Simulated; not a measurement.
# Cl, PBEsol: a self-consistent calculation at fixed positions

Program: an electronic-structure code (development build), plane waves with its own PAW datasets. The system is an isolated atom, molecule or cluster in a periodic box.

## Input

Lengths are in Å, energies in eV and positions fractional. Keys for the starting density, mixing and convergence are left out.

```yaml
crystal:
  lattice:
    - [10.57223, 0.0, 0.0]
    - [0.0, 10.57223, 0.0]
    - [0.0, 0.0, 10.57223]
  atoms:
    - { symbol: Cl, position: [0.5, 0.5, 0.5], spin: 1.0 }
kpoints:
  mp_grid: { grid: [1, 1, 1], shift: [0.0, 0.0, 0.0] }
magnetization:
  spin_polarized: true
scf:
  occupations: { method: fermi_dirac }
hamiltonian:
  pseudopotentials: { kind: paw }
  xc: pbesol
basis:
  ecutwfc: 420
```

## Result

- Free energy: -1059.2408 eV per cell, -1059.2408 eV per atom (its zero depends on the PAW datasets)
- Energy extrapolated to zero smearing: -1059.1452 eV per cell
- Valence electrons: 7
- k-points at the start of the run: 1
- Spin: collinear
- Total spin moment of the cell: about 1.0 μB

Electrons near each atom are the smooth valence density's integral over a sphere (radii in Å: Cl 1.28). The spheres may overlap, only waves up to 11 Å⁻¹ are summed, and the values aren't ionic charges. The spin moments are the program's own, from other spheres that don't overlap.

| Atom | Electrons | Spin moment, μB |
|---|---|---|
| Cl 1 | 5.82 | 1.00 |

Long-wave Fourier components of the smooth valence density, as its integral over the cell times exp(-iG·r), in electrons:

| h k l | d, Å | Re | Im |
|---|---|---|---|
| 0 0 1 | 10.572 | -6.58 | 0.00 |
| 0 1 0 | 10.572 | -6.58 | 0.00 |
| 1 0 0 | 10.572 | -6.58 | 0.00 |
| 0 1 1 | 7.476 | 6.20 | 0.00 |
| 0 1 -1 | 7.476 | 6.20 | 0.00 |
| 1 0 1 | 7.476 | 6.20 | 0.00 |
| 1 0 -1 | 7.476 | 6.20 | 0.00 |
| 1 1 0 | 7.476 | 6.20 | 0.00 |
| 1 -1 0 | 7.476 | 6.20 | 0.00 |
| 1 1 1 | 6.104 | -5.84 | 0.00 |
| 1 1 -1 | 6.104 | -5.84 | 0.00 |
| 1 -1 1 | 6.104 | -5.84 | 0.00 |
| 1 -1 -1 | 6.104 | -5.84 | 0.00 |
| 0 0 2 | 5.286 | 5.51 | 0.00 |

This state isn't known to be the ground state.
